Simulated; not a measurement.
# Pr3Tl, a composed functional +U: a self-consistent calculation at fixed positions

Program: an electronic-structure code (development build), plane waves with its own PAW datasets. The cell is a known structure type with other elements put in, at an estimated volume. It was generated, and needn't be a real material.

## Input

Lengths are in Å, energies in eV and positions fractional. Keys for the starting density, mixing and convergence are left out.

```yaml
crystal:
  lattice:
    - [5.014724, 0.0, 0.0]
    - [0.0, 5.014724, 0.0]
    - [0.0, 0.0, 5.014724]
  atoms:
    - { symbol: Pr, position: [0.0, 0.5, 0.5] }
    - { symbol: Pr, position: [0.5, 0.0, 0.5] }
    - { symbol: Pr, position: [0.5, 0.5, 0.0] }
    - { symbol: Tl, position: [0.0, 0.0, 0.0] }
kpoints:
  mp_grid: { grid: [4, 4, 4], shift: [0.5, 0.5, 0.5] }
magnetization:
  spin_polarized: false
scf:
  occupations: { method: fermi_dirac }
hamiltonian:
  pseudopotentials: { kind: paw }
  xc: { exchange: r2scan, correlation: pbe }
  hubbard:
    projectors: all-electron-ortho-atomic
    sites: [{ species: Pr, l: f, u_eff: 3.53 }]
basis:
  ecutwfc: 500
```

## Result

- Free energy: -32294.2650 eV per cell, -8073.5662 eV per atom (its zero depends on the PAW datasets)
- Energy extrapolated to zero smearing: -32294.1959 eV per cell
- Valence electrons: 52
- k-points at the start of the run: 4
- Spin: not polarised

Electrons near each atom are the smooth valence density's integral over a sphere (radii in Å: Pr 1.40, Tl 1.40). The spheres may overlap, only waves up to 11 Å⁻¹ are summed, and the values aren't ionic charges.

| Atom | Electrons |
|---|---|
| Pr 1 | 10.43 |
| Pr 2 | 10.43 |
| Pr 3 | 10.43 |
| Tl 4 | 11.38 |

Eigenvalues of the Hubbard occupation matrices (for one spin):

- Pr 1 4f: 0.01 0.01 0.01 0.01 0.01 0.01 0.99
- Pr 2 4f: 0.01 0.01 0.01 0.01 0.01 0.01 0.99
- Pr 3 4f: 0.01 0.01 0.01 0.01 0.01 0.01 0.99

Long-wave Fourier components of the smooth valence density, as its integral over the cell times exp(-iG·r), in electrons:

| h k l | d, Å | Re | Im |
|---|---|---|---|
| 0 0 1 | 5.015 | 1.00 | 0.00 |
| 0 1 0 | 5.015 | 1.00 | 0.00 |
| 1 0 0 | 5.015 | 1.00 | 0.00 |
| 0 1 1 | 3.546 | 1.44 | 0.00 |
| 0 1 -1 | 3.546 | 1.44 | 0.00 |
| 1 0 1 | 3.546 | 1.44 | 0.00 |
| 1 0 -1 | 3.546 | 1.44 | 0.00 |
| 1 1 0 | 3.546 | 1.44 | 0.00 |
| 1 -1 0 | 3.546 | 1.44 | 0.00 |
| 1 1 1 | 2.895 | 22.3 | 0.00 |
| 1 1 -1 | 2.895 | 22.3 | 0.00 |
| 1 -1 1 | 2.895 | 22.3 | 0.00 |
| 1 -1 -1 | 2.895 | 22.3 | 0.00 |
| 0 0 2 | 2.507 | 17.8 | 0.00 |

This state isn't known to be the ground state.
